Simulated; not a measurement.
# O8Mo2Cu2, PBE +U: a self-consistent calculation at fixed positions

Program: an electronic-structure code (development build), plane waves with its own PAW datasets. The cell matches entry 1535336 of the Crystallography Open Database, at 0.962 times its volume per atom.

## Input

Lengths are in Å, energies in eV and positions fractional. Keys for the starting density, mixing and convergence are left out.

```yaml
crystal:
  lattice:
    - [4.67521312, 0.0, 0.0]
    - [-0.2142074, 4.80408104, 0.0]
    - [-0.90699095, 0.06400954, 5.7158394]
  atoms:
    - { symbol: O, position: [0.7872, 0.5738, 0.3783] }
    - { symbol: O, position: [0.2128, 0.4262, 0.6217] }
    - { symbol: Mo, position: [0.03598, 0.25649, 0.32487] }
    - { symbol: Mo, position: [0.96402, 0.74351, 0.67513] }
    - { symbol: O, position: [0.2202, 0.953, 0.4055] }
    - { symbol: O, position: [0.7798, 0.047, 0.5945] }
    - { symbol: Cu, position: [0.48962, 0.24404, 0.84441] }
    - { symbol: Cu, position: [0.51038, 0.75596, 0.15559] }
    - { symbol: O, position: [0.2496, 0.4282, 0.1465] }
    - { symbol: O, position: [0.7504, 0.5718, 0.8535] }
    - { symbol: O, position: [0.7348, 0.1009, 0.1212] }
    - { symbol: O, position: [0.2652, 0.8991, 0.8788] }
kpoints:
  mp_grid: { grid: [4, 4, 3], shift: [0.0, 0.5, 0.0] }
magnetization:
  spin_polarized: true
scf:
  occupations: { method: fermi_dirac }
hamiltonian:
  pseudopotentials: { kind: paw }
  xc: pbe
  hubbard:
    projectors: all-electron-ortho-atomic
    sites: [{ species: Cu, l: d, u_eff: 1.12 }]
basis:
  ecutwfc: 420
```

## Result

- Free energy: -27698.6946 eV per cell, -2308.2245 eV per atom (its zero depends on the PAW datasets)
- Energy extrapolated to zero smearing: -27698.6901 eV per cell
- Valence electrons: 114
- k-points at the start of the run: 24 (the crystal's symmetry wasn't imposed)
- Spin: collinear
- Total spin moment of the cell: about 0.0 μB

Electrons near each atom are the smooth valence density's integral over a sphere (radii in Å: O 0.95, Mo 1.40, Cu 1.40). The spheres may overlap, only waves up to 11 Å⁻¹ are summed, and the values aren't ionic charges. The spin moments are the program's own, from other spheres that don't overlap.

| Atom | Electrons | Spin moment, μB |
|---|---|---|
| O 1 | 5.79 | 0.05 |
| O 2 | 5.79 | -0.05 |
| Mo 3 | 14.32 | 0.01 |
| Mo 4 | 14.32 | -0.01 |
| O 5 | 5.77 | 0.00 |
| O 6 | 5.77 | 0.00 |
| Cu 7 | 19.04 | -0.58 |
| Cu 8 | 19.04 | 0.58 |
| O 9 | 5.80 | 0.04 |
| O 10 | 5.80 | -0.04 |
| O 11 | 5.77 | 0.01 |
| O 12 | 5.77 | -0.01 |

Long-wave Fourier components of the smooth valence density, as the integral over the cell of the density times exp(-iG·r), in electrons:

| h k l | d, Å | Re | Im |
|---|---|---|---|
| 0 0 1 | 5.716 | 6.56 | 0.00 |
| 0 1 0 | 4.804 | 0.07 | 0.00 |
| 1 0 0 | 4.613 | -9.57 | 0.00 |
| 1 0 -1 | 3.900 | -27.9 | 0.00 |
| 0 1 1 | 3.698 | 7.03 | 0.00 |
| 0 1 -1 | 3.657 | -7.18 | 0.00 |
| 1 -1 0 | 3.400 | 2.93 | 0.00 |
| 1 0 1 | 3.344 | -29.2 | 0.00 |
| 1 1 0 | 3.259 | -8.34 | 0.00 |
| 1 -1 -1 | 3.094 | -41.2 | 0.00 |
| 1 1 -1 | 2.965 | 35.7 | 0.00 |
| 0 0 2 | 2.858 | -17.4 | 0.00 |
| 1 -1 1 | 2.776 | 31.9 | 0.00 |
| 1 1 1 | 2.714 | -30.3 | 0.00 |

This state isn't known to be the ground state.
